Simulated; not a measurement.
# Bi2ILaO4, PBE: a self-consistent calculation at fixed positions

Program: an electronic-structure code (development build), plane waves with its own PAW datasets. The cell is a known structure type with other elements put in, at an estimated volume. It was generated, and needn't be a real material.

## Input

Lengths are in Å, energies in eV and positions fractional. Keys for the starting density, mixing and convergence are left out.

```yaml
crystal:
  lattice:
    - [3.998539, 0.0, 0.0]
    - [0.0, 3.998539, 0.0]
    - [0.0, 0.0, 9.788788]
  atoms:
    - { symbol: Bi, position: [0.5, 0.5, 0.7409] }
    - { symbol: Bi, position: [0.5, 0.5, 0.2591] }
    - { symbol: I, position: [0.0, 0.0, 0.5] }
    - { symbol: La, position: [0.0, 0.0, 0.0] }
    - { symbol: O, position: [0.5, 0.0, 0.857] }
    - { symbol: O, position: [0.0, 0.5, 0.857] }
    - { symbol: O, position: [0.5, 0.0, 0.143] }
    - { symbol: O, position: [0.0, 0.5, 0.143] }
kpoints:
  mp_grid: { grid: [5, 5, 2], shift: [0.5, 0.5, 0.0] }
magnetization:
  spin_polarized: false
scf:
  occupations: { method: fermi_dirac, width: 0.0168 }
  lower_state_search: "off"
hamiltonian:
  pseudopotentials: { kind: paw }
  xc: pbe
basis:
  ecutwfc: 420
```

## Result

- Free energy: -40830.7756 eV per cell, -5103.8469 eV per atom (its zero depends on the PAW datasets)
- Energy extrapolated to zero smearing: -40830.7756 eV per cell
- Valence electrons: 82
- k-points at the start of the run: 12
- Spin: not polarised

Electrons near each atom are the smooth valence density's integral over a sphere (radii in Å: Bi 1.40, I 1.40, La 1.40, O 0.95). The spheres may overlap, only waves up to 11 Å⁻¹ are summed, and the values aren't ionic charges.

| Atom | Electrons |
|---|---|
| Bi 1 | 12.63 |
| Bi 2 | 12.63 |
| I 3 | 15.11 |
| La 4 | 8.35 |
| O 5 | 5.67 |
| O 6 | 5.67 |
| O 7 | 5.67 |
| O 8 | 5.67 |

Long-wave Fourier components of the smooth valence density, as its integral over the cell times exp(-iG·r), in electrons:

| h k l | d, Å | Re | Im |
|---|---|---|---|
| 0 0 1 | 9.789 | 6.82 | 0.00 |
| 0 0 2 | 4.894 | -6.33 | 0.00 |
| 0 1 0 | 3.998 | -1.36 | 0.00 |
| 1 0 0 | 3.998 | -1.36 | 0.00 |
| 0 1 1 | 3.702 | -5.12 | 0.00 |
| 0 1 -1 | 3.702 | -5.12 | 0.00 |
| 1 0 1 | 3.702 | -5.12 | 0.00 |
| 1 0 -1 | 3.702 | -5.12 | 0.00 |
| 0 0 3 | 3.263 | -20.5 | 0.00 |
| 0 1 2 | 3.096 | 30.8 | 0.00 |
| 0 1 -2 | 3.096 | 30.8 | 0.00 |
| 1 0 2 | 3.096 | 30.8 | 0.00 |
| 1 0 -2 | 3.096 | 30.8 | 0.00 |
| 1 1 0 | 2.827 | 10.5 | 0.00 |

This state isn't known to be the ground state.
